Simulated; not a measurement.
# H4I6O2K3Co2In9, a composed functional: a self-consistent calculation at fixed positions

Program: an electronic-structure code (development build), plane waves with its own PAW datasets. The cell is a stack of two films. It was generated, and needn't be a real material.

## Input

Lengths are in Å, energies in eV and positions fractional. Keys for the starting density, mixing and convergence are left out.

```yaml
crystal:
  lattice:
    - [8.964643, 0.103845, 0.014371]
    - [0.139739, 4.458947, 0.02611]
    - [0.030154, 0.107258, 18.164962]
  atoms:
    - { symbol: H, position: [0.097287, 0.466434, 0.277363] }
    - { symbol: H, position: [0.604769, 0.967547, 0.511465] }
    - { symbol: H, position: [0.069894, 0.462594, 0.195628] }
    - { symbol: H, position: [0.571669, 0.949818, 0.02486] }
    - { symbol: I, position: [0.731074, 0.474684, 0.410492] }
    - { symbol: I, position: [0.233955, 0.968469, 0.373217] }
    - { symbol: O, position: [0.026101, 0.476191, 0.239858] }
    - { symbol: O, position: [0.526469, 0.982199, 0.544265] }
    - { symbol: I, position: [0.136012, 0.010628, 0.0838] }
    - { symbol: I, position: [0.63506, 0.497586, 0.134136] }
    - { symbol: K, position: [0.852905, 0.976949, 0.260163] }
    - { symbol: K, position: [0.351768, 0.493796, 0.525755] }
    - { symbol: I, position: [0.93488, 0.245087, 0.533567] }
    - { symbol: I, position: [0.435745, 0.732892, 0.259611] }
    - { symbol: K, position: [0.607791, 0.943486, 0.639331] }
    - { symbol: Co, position: [0.110018, 0.943924, 0.771427] }
    - { symbol: Co, position: [0.614521, 0.939262, 0.907842] }
    - { symbol: In, position: [0.919923, 0.448467, 0.721676] }
    - { symbol: In, position: [0.425222, 0.444379, 0.954133] }
    - { symbol: In, position: [0.11247, 0.454738, 0.873207] }
    - { symbol: In, position: [0.792067, 0.437628, 0.954312] }
    - { symbol: In, position: [0.298757, 0.437955, 0.72075] }
    - { symbol: In, position: [0.611883, 0.444659, 0.802203] }
    - { symbol: In, position: [0.116973, 0.941136, 0.637285] }
    - { symbol: In, position: [0.36131, 0.935636, 0.841261] }
    - { symbol: In, position: [0.858599, 0.941337, 0.836404] }
kpoints:
  mp_grid: { grid: [2, 4, 1], shift: [0.0, 0.0, 0.5] }
magnetization:
  spin_polarized: false
scf:
  occupations: { method: fermi_dirac }
  lower_state_search: "off"
hamiltonian:
  pseudopotentials: { kind: paw }
  xc: { exchange: { rpw86: 0.89, b88: 0.11 }, correlation: lyp }
basis:
  ecutwfc: 420
```

## Result

- Free energy: -112284.5360 eV per cell, -4318.6360 eV per atom (its zero depends on the PAW datasets)
- Energy extrapolated to zero smearing: -112284.3621 eV per cell
- Valence electrons: 296
- k-points at the start of the run: 6
- Spin: not polarised

Electrons near each atom are the smooth valence density's integral over a sphere (radii in Å: H 0.66, I 1.40, O 0.95, K 1.40, Co 1.39, In 1.40). The spheres may overlap, only waves up to 11 Å⁻¹ are summed, and the values aren't ionic charges.

| Atom | Electrons |
|---|---|
| H 1 | 1.13 |
| H 2 | 1.19 |
| H 3 | 1.26 |
| H 4 | 0.51 |
| I 5 | 15.06 |
| I 6 | 15.04 |
| O 7 | 6.08 |
| O 8 | 5.95 |
| I 9 | 15.00 |
| I 10 | 15.01 |
| K 11 | 7.81 |
| K 12 | 7.84 |
| I 13 | 15.05 |
| I 14 | 14.95 |
| K 15 | 8.36 |
| Co 16 | 16.69 |
| Co 17 | 16.50 |
| In 18 | 11.47 |
| In 19 | 11.34 |
| In 20 | 11.43 |
| In 21 | 11.37 |
| In 22 | 11.47 |
| In 23 | 11.47 |
| In 24 | 11.54 |
| In 25 | 11.59 |
| In 26 | 11.61 |

Long-wave Fourier components of the smooth valence density, as its integral over the cell times exp(-iG·r), in electrons:

| h k l | d, Å | Re | Im |
|---|---|---|---|
| 0 0 1 | 18.164 | 16.8 | 48.8 |
| 0 0 2 | 9.082 | -24.9 | 34.9 |
| 1 0 0 | 8.957 | 1.54 | -1.97 |
| 1 0 1 | 8.042 | -9.30 | 23.0 |
| 1 0 -1 | 8.024 | -21.8 | -7.84 |
| 1 0 2 | 6.386 | -21.3 | 5.63 |
| 1 0 -2 | 6.368 | -5.08 | 35.2 |
| 0 0 3 | 6.055 | -25.7 | 8.45 |
| 1 0 3 | 5.023 | -15.2 | -41.9 |
| 1 0 -3 | 5.010 | 18.0 | 8.58 |
| 0 0 4 | 4.541 | -7.84 | -7.20 |
| 2 0 0 | 4.479 | -2.02 | -24.8 |
| 0 1 0 | 4.457 | 5.05 | 3.68 |
| 2 0 1 | 4.351 | 11.2 | -14.2 |

This state isn't known to be the ground state.
